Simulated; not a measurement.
# Ge4Cd2In4, a composed functional: a self-consistent calculation at fixed positions

Program: an electronic-structure code (development build), plane waves with its own PAW datasets. The cell is a known structure type with other elements put in, at an estimated volume. It was generated, and needn't be a real material.

## Input

Lengths are in Å, energies in eV and positions fractional. Keys for the starting density, mixing and convergence are left out.

```yaml
crystal:
  lattice:
    - [4.342062, 0.0, 0.0]
    - [2.171031, -8.187904, 0.0]
    - [0.0, 0.0, -6.74851]
  atoms:
    - { symbol: Ge, position: [0.30247, 0.39506, 0.47018] }
    - { symbol: Ge, position: [0.69753, 0.60494, 0.97018] }
    - { symbol: Ge, position: [0.47879, 0.04242, 0.77876] }
    - { symbol: Ge, position: [0.52121, 0.95758, 0.27876] }
    - { symbol: Cd, position: [0.09896, 0.80208, 0.60448] }
    - { symbol: Cd, position: [0.90104, 0.19792, 0.10448] }
    - { symbol: In, position: [0.06721, 0.86558, 0.0] }
    - { symbol: In, position: [0.93279, 0.13442, 0.5] }
    - { symbol: In, position: [0.32152, 0.35696, 0.98907] }
    - { symbol: In, position: [0.67848, 0.64304, 0.48907] }
kpoints:
  mp_grid: { grid: [4, 3, 3], shift: [0.0, 0.0, 0.5] }
magnetization:
  spin_polarized: false
scf:
  occupations: { method: fermi_dirac }
  lower_state_search: "off"
hamiltonian:
  pseudopotentials: { kind: paw }
  xc: { exchange: r2scan, correlation: pbe }
basis:
  ecutwfc: 500
```

## Result

- Free energy: -56186.0904 eV per cell, -5618.6090 eV per atom (its zero depends on the PAW datasets)
- Energy extrapolated to zero smearing: -56186.0054 eV per cell
- Valence electrons: 148
- k-points at the start of the run: 14
- Spin: not polarised

Electrons near each atom are the smooth valence density's integral over a sphere (radii in Å: Ge 1.40, Cd 1.40, In 1.40). The spheres may overlap, only waves up to 11 Å⁻¹ are summed, and the values aren't ionic charges.

| Atom | Electrons |
|---|---|
| Ge 1 | 12.58 |
| Ge 2 | 12.58 |
| Ge 3 | 12.68 |
| Ge 4 | 12.68 |
| Cd 5 | 18.89 |
| Cd 6 | 18.89 |
| In 7 | 11.46 |
| In 8 | 11.46 |
| In 9 | 11.46 |
| In 10 | 11.46 |

Long-wave Fourier components of the smooth valence density, as its integral over the cell times exp(-iG·r), in electrons:

| h k l | d, Å | Re | Im |
|---|---|---|---|
| 0 1 0 | 8.188 | 17.6 | 0.00 |
| 0 1 1 | 5.208 | -15.3 | -13.1 |
| 0 1 -1 | 5.208 | 15.3 | -13.1 |
| 1 0 0 | 4.197 | 5.47 | 0.00 |
| 1 1 0 | 4.197 | 5.48 | 0.00 |
| 0 2 0 | 4.094 | -6.82 | 0.00 |
| 1 0 1 | 3.564 | 10.7 | 10.3 |
| 1 0 -1 | 3.564 | -10.7 | 10.3 |
| 1 1 1 | 3.564 | -10.7 | -10.3 |
| 1 1 -1 | 3.564 | 10.7 | -10.3 |
| 0 2 1 | 3.500 | 2.13 | -2.53 |
| 0 2 -1 | 3.500 | -2.13 | -2.53 |
| 1 2 0 | 3.398 | 11.0 | 0.00 |
| 1 -1 0 | 3.398 | 11.0 | 0.00 |

This state isn't known to be the ground state.
